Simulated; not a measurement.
# TaC, a composed functional: a self-consistent calculation at fixed positions

Program: an electronic-structure code (development build), plane waves with its own PAW datasets. The cell is a known structure type with other elements put in, at an estimated volume. It was generated, and needn't be a real material.

## Input

Lengths are in Å, energies in eV and positions fractional. Keys for the starting density, mixing and convergence are left out.

```yaml
crystal:
  lattice:
    - [0.0, 2.412311, 2.412311]
    - [2.412311, 0.0, 2.412311]
    - [2.412311, 2.412311, 0.0]
  atoms:
    - { symbol: Ta, position: [0.0, 0.0, 0.0] }
    - { symbol: C, position: [0.5, 0.5, 0.5] }
kpoints:
  mp_grid: { grid: [6, 6, 6], shift: [0.0, 0.0, 0.0] }
magnetization:
  spin_polarized: false
scf:
  occupations: { method: fermi_dirac, width: 0.0552 }
  lower_state_search: "off"
hamiltonian:
  pseudopotentials: { kind: paw }
  xc: { exchange: r2scan, correlation: pbesol }
basis:
  ecutwfc: 500
```

## Result

- Free energy: -10209.4708 eV per cell, -5104.7354 eV per atom (its zero depends on the PAW datasets)
- Energy extrapolated to zero smearing: -10209.4623 eV per cell
- Valence electrons: 17
- k-points at the start of the run: 16
- Spin: not polarised

Electrons near each atom are the smooth valence density's integral over a sphere (radii in Å: Ta 1.40, C 1.06). The spheres may overlap, only waves up to 11 Å⁻¹ are summed, and the values aren't ionic charges.

| Atom | Electrons |
|---|---|
| Ta 1 | 10.92 |
| C 2 | 3.75 |

Long-wave Fourier components of the smooth valence density, as its integral over the cell times exp(-iG·r), in electrons:

| h k l | d, Å | Re | Im |
|---|---|---|---|
| 0 0 1 | 2.785 | 3.69 | 0.00 |
| 0 1 0 | 2.785 | 3.69 | 0.00 |
| 1 0 0 | 2.785 | 3.69 | 0.00 |
| 1 1 1 | 2.785 | 3.69 | 0.00 |
| 0 1 1 | 2.412 | 6.58 | 0.00 |
| 1 0 1 | 2.412 | 6.58 | 0.00 |
| 1 1 0 | 2.412 | 6.58 | 0.00 |
| 1 2 1 | 1.706 | 3.06 | 0.00 |
| 2 1 1 | 1.706 | 3.06 | 0.00 |
| 0 1 -1 | 1.706 | 3.06 | 0.00 |
| 1 0 -1 | 1.706 | 3.06 | 0.00 |
| 1 1 2 | 1.706 | 3.06 | 0.00 |
| 1 -1 0 | 1.706 | 3.06 | 0.00 |
| 0 1 2 | 1.455 | 1.13 | 0.00 |

This state isn't known to be the ground state.
